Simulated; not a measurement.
# GeSe, PBE0 with spin-orbit coupling: a self-consistent calculation at fixed positions

Program: an electronic-structure code (development build), plane waves with its own PAW datasets. The cell is a known structure type with other elements put in, then strained and with its atoms displaced. It was generated, and needn't be a real material.

## Input

Lengths are in Å, energies in eV and positions fractional. Keys for the starting density, mixing and convergence are left out.

```yaml
crystal:
  lattice:
    - [-0.00356, 2.815016, 2.832298]
    - [2.81878, -0.027559, 2.856298]
    - [2.808428, 2.828663, -0.017207]
  atoms:
    - { symbol: Ge, position: [0.093848, 0.01837, 0.994834] }
    - { symbol: Se, position: [0.537181, 0.37512, 0.500103] }
kpoints:
  mp_grid: { grid: [3, 3, 3], shift: [0, 0, 0] }
magnetization:
  noncollinear: true
  spin_orbit: true
scf:
  occupations: { method: fermi_dirac }
hamiltonian:
  pseudopotentials: { kind: paw_fr }
  xc: pbe0
basis:
  ecutwfc: 420
```

## Result

The hybrid ran on the mesh above. Its free energy and density were then corrected to a 6×6×6 mesh, by adding the change that a PBE run showed between the two meshes.

- Free energy: -9764.7046 eV per cell, -4882.3523 eV per atom (its zero depends on the PAW datasets)
- Valence electrons: 30
- k-points at the start of the run: 14
- Spin: spinor wavefunctions, with every site's spin moment under 0.01 μB

Electrons near each atom are the smooth valence density's integral over a sphere (radii in Å: Ge 1.40, Se 1.40). The spheres may overlap, only waves up to 11 Å⁻¹ are summed, and the values aren't ionic charges.

| Atom | Electrons |
|---|---|
| Ge 1 | 12.71 |
| Se 2 | 15.09 |

Long-wave Fourier components of the smooth valence density, as its integral over the cell times exp(-iG·r), in electrons:

| h k l | d, Å | Re | Im |
|---|---|---|---|
| 0 1 0 | 3.297 | 1.88 | -9.23 |
| 0 0 1 | 3.281 | -1.44 | 0.35 |
| 1 0 0 | 3.260 | -2.80 | -2.92 |
| 1 1 1 | 3.255 | -1.85 | -12.1 |
| 1 1 0 | 2.853 | 16.1 | -0.41 |
| 1 0 1 | 2.835 | 18.1 | -7.35 |
| 0 1 1 | 2.815 | 16.6 | 6.67 |
| 0 1 -1 | 2.026 | 12.9 | 4.50 |
| 1 2 1 | 2.006 | 6.95 | 2.39 |
| 1 -1 0 | 2.003 | 10.6 | -9.99 |
| 1 0 -1 | 2.002 | 13.5 | -6.04 |
| 2 1 1 | 1.997 | 9.58 | -4.53 |
| 1 1 2 | 1.993 | 12.5 | -0.31 |
| 1 2 0 | 1.726 | 2.88 | -11.1 |

This state isn't known to be the ground state.
